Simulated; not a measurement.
# Au3In3Y3, r2SCAN: a self-consistent calculation at fixed positions

Program: an electronic-structure code (development build), plane waves with its own PAW datasets. The cell is a known structure type with other elements put in, at an estimated volume, with no exact symmetry. It was generated, and needn't be a real material.

## Input

Lengths are in Å, energies in eV and positions fractional. Keys for the starting density, mixing and convergence are left out.

```yaml
crystal:
  lattice:
    - [3.75699792, 6.4787077, -0.07661833]
    - [-4.0201426, 6.63063476, -0.22128368]
    - [0.07482555, -0.08896041, 3.97232145]
  atoms:
    - { symbol: Au, position: [0.004318, 0.997496, 0.506984] }
    - { symbol: In, position: [0.269553, 0.755607, 0.027766] }
    - { symbol: In, position: [0.73923, 0.029072, 0.943401] }
    - { symbol: In, position: [0.026832, 0.248469, 0.966388] }
    - { symbol: "Y", position: [0.592266, 0.409975, 0.454946] }
    - { symbol: "Y", position: [0.45576, 0.979528, 0.544774] }
    - { symbol: "Y", position: [0.034658, 0.569303, 0.505183] }
    - { symbol: Au, position: [0.337502, 0.347679, 0.996905] }
    - { symbol: Au, position: [0.667303, 0.651877, 0.016709] }
kpoints:
  mp_grid: { grid: [3, 3, 5], shift: [0.5, 0.0, 0.5] }
magnetization:
  spin_polarized: false
scf:
  occupations: { method: fermi_dirac }
  lower_state_search: "off"
hamiltonian:
  pseudopotentials: { kind: paw }
  xc: r2scan
basis:
  ecutwfc: 500
```

## Result

- Free energy: -67911.6668 eV per cell, -7545.7408 eV per atom (its zero depends on the PAW datasets)
- Energy extrapolated to zero smearing: -67911.5991 eV per cell
- Valence electrons: 129
- k-points at the start of the run: 23
- Spin: not polarised

Electrons near each atom are the smooth valence density's integral over a sphere (radii in Å: Au 1.40, In 1.40, Y 1.40). The spheres may overlap, only waves up to 11 Å⁻¹ are summed, and the values aren't ionic charges.

| Atom | Electrons |
|---|---|
| Au 1 | 18.06 |
| In 2 | 11.62 |
| In 3 | 11.68 |
| In 4 | 11.59 |
| Y 5 | 8.87 |
| Y 6 | 8.85 |
| Y 7 | 8.81 |
| Au 8 | 18.08 |
| Au 9 | 18.01 |

Long-wave Fourier components of the smooth valence density, as its integral over the cell times exp(-iG·r), in electrons:

| h k l | d, Å | Re | Im |
|---|---|---|---|
| 0 1 0 | 6.796 | 2.15 | -1.72 |
| 1 0 0 | 6.571 | 1.22 | -1.51 |
| 1 1 0 | 6.546 | 7.36 | 0.07 |
| 0 0 1 | 3.967 | 21.2 | 3.19 |
| 1 -1 0 | 3.884 | 22.1 | 9.15 |
| 1 2 0 | 3.869 | 28.8 | 6.00 |
| 2 1 0 | 3.744 | 22.5 | -5.31 |
| 0 1 -1 | 3.510 | -19.5 | -9.01 |
| 1 1 -1 | 3.461 | -9.29 | 1.24 |
| 1 0 1 | 3.409 | -16.4 | 1.32 |
| 0 2 0 | 3.398 | 7.45 | 0.23 |
| 1 0 -1 | 3.384 | -13.9 | -4.29 |
| 0 1 1 | 3.348 | -11.3 | 5.11 |
| 1 1 1 | 3.329 | -13.7 | -6.09 |

This state isn't known to be the ground state.
